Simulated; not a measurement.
# C2CuRb, a composed functional: a self-consistent calculation at fixed positions

Program: an electronic-structure code (development build), plane waves with its own PAW datasets. The cell is strained, with displaced atoms. It was generated, and needn't be a real material.

## Input

Lengths are in Å, energies in eV and positions fractional. Keys for the starting density, mixing and convergence are left out.

```yaml
crystal:
  lattice:
    - [4.321898, 0.002692, -0.004769]
    - [0.002692, 4.330559, 0.016815]
    - [-0.005258, 0.018537, 4.77057]
  atoms:
    - { symbol: C, position: [0.024327, 0.034539, 0.368773] }
    - { symbol: C, position: [0.002158, 0.007373, 0.612702] }
    - { symbol: Cu, position: [0.005138, 0.986417, 0.993936] }
    - { symbol: Rb, position: [0.46381, 0.475602, 0.524228] }
kpoints:
  mp_grid: { grid: [3, 3, 2], shift: [0, 0, 0] }
magnetization:
  spin_polarized: false
scf:
  occupations: { method: fermi_dirac, width: 0.0226 }
hamiltonian:
  pseudopotentials: { kind: paw }
  xc:
    exchange: pbe
    correlation: pbe
    exx: { coeff: 0.324, omega: 0.326 }
basis:
  ecutwfc: 420
```

## Result

The hybrid ran on the mesh above. Its free energy and density were then corrected to a 4×4×4 mesh, by adding the change that a PBE run showed between the two meshes.

- Free energy: -10394.6457 eV per cell, -2598.6614 eV per atom (its zero depends on the PAW datasets)
- Valence electrons: 36
- k-points at the start of the run: 10
- Spin: not polarised

Electrons near each atom are the smooth valence density's integral over a sphere (radii in Å: C 1.06, Cu 1.40, Rb 1.40). The spheres may overlap, only waves up to 11 Å⁻¹ are summed, and the values aren't ionic charges.

| Atom | Electrons |
|---|---|
| C 1 | 4.61 |
| C 2 | 4.59 |
| Cu 3 | 19.15 |
| Rb 4 | 7.49 |

Long-wave Fourier components of the smooth valence density, as its integral over the cell times exp(-iG·r), in electrons:

| h k l | d, Å | Re | Im |
|---|---|---|---|
| 0 0 1 | 4.771 | 5.76 | 1.32 |
| 0 1 0 | 4.330 | 17.0 | -0.34 |
| 1 0 0 | 4.322 | 17.1 | -2.40 |
| 0 1 1 | 3.219 | 15.5 | 2.11 |
| 1 0 -1 | 3.206 | 15.8 | 1.10 |
| 1 0 1 | 3.199 | 15.6 | 0.50 |
| 0 1 -1 | 3.194 | 16.0 | 2.67 |
| 1 1 0 | 3.061 | 23.4 | 1.30 |
| 1 -1 0 | 3.057 | 23.8 | -1.18 |
| 1 -1 -1 | 2.582 | 7.25 | -2.83 |
| 1 1 1 | 2.581 | 7.04 | 0.99 |
| 1 1 -1 | 2.572 | 8.38 | -0.87 |
| 1 -1 1 | 2.566 | 7.41 | -1.09 |
| 0 0 2 | 2.385 | 15.8 | 0.14 |

This state isn't known to be the ground state.
